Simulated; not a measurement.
# V2O2, PBE +U: a self-consistent calculation at fixed positions

Program: an electronic-structure code (development build), plane waves with its own PAW datasets. The cell is a known structure type with other elements put in, at an estimated volume. It was generated, and needn't be a real material.

## Input

Lengths are in Å, energies in eV and positions fractional. Keys for the starting density, mixing and convergence are left out.

```yaml
crystal:
  lattice:
    - [4.41416212, 2.20708106, 2.20708106]
    - [2.20708106, 4.41416212, 2.20708106]
    - [2.20708106, 2.20708106, 4.41416212]
  atoms:
    - { symbol: V, position: [0.0, 0.0, 0.0], spin: 3.0 }
    - { symbol: V, position: [0.5, 0.5, 0.5], spin: -3.0 }
    - { symbol: O, position: [0.25, 0.25, 0.25] }
    - { symbol: O, position: [0.75, 0.75, 0.75] }
kpoints:
  mp_grid: { grid: [7, 7, 7], shift: [0.5, 0.5, 0.5] }
magnetization:
  spin_polarized: true
scf:
  occupations: { method: fermi_dirac }
hamiltonian:
  pseudopotentials: { kind: paw }
  xc: pbe
  hubbard:
    projectors: all-electron-ortho-atomic
    sites: [{ species: V, l: d, u_eff: 2.36 }]
basis:
  ecutwfc: 420
```

## Result

- Free energy: -6959.0174 eV per cell, -1739.7543 eV per atom (its zero depends on the PAW datasets)
- Energy extrapolated to zero smearing: -6959.0174 eV per cell
- Valence electrons: 38
- k-points at the start of the run: 44
- Spin: collinear
- Total spin moment of the cell: about 0.0 μB

Electrons near each atom are the smooth valence density's integral over a sphere (radii in Å: V 1.40, O 0.95). The spheres may overlap, only waves up to 11 Å⁻¹ are summed, and the values aren't ionic charges. The spin moments are the program's own, from other spheres that don't overlap.

| Atom | Electrons | Spin moment, μB |
|---|---|---|
| V 1 | 12.18 | 2.26 |
| V 2 | 12.18 | -2.26 |
| O 3 | 5.72 | 0.00 |
| O 4 | 5.72 | 0.00 |

Long-wave Fourier components of the smooth valence density, as its integral over the cell times exp(-iG·r), in electrons:

| h k l | d, Å | Re | Im |
|---|---|---|---|
| 0 1 1 | 2.549 | 6.88 | 0.00 |
| 2 2 2 | 2.549 | 6.90 | 0.00 |
| 1 0 1 | 2.549 | 6.88 | 0.00 |
| 1 1 0 | 2.549 | 6.88 | 0.00 |
| 1 1 2 | 2.207 | 19.8 | 0.00 |
| 1 2 1 | 2.207 | 19.8 | 0.00 |
| 2 1 1 | 2.207 | 19.8 | 0.00 |
| 3 2 3 | 1.561 | 12.1 | 0.00 |
| 2 3 3 | 1.561 | 12.1 | 0.00 |
| 3 3 2 | 1.561 | 12.1 | 0.00 |
| 0 1 -1 | 1.561 | 12.1 | 0.00 |
| 1 0 -1 | 1.561 | 12.1 | 0.00 |
| 1 -1 0 | 1.561 | 12.1 | 0.00 |
| 1 3 2 | 1.331 | 3.25 | 0.00 |

This state isn't known to be the ground state.
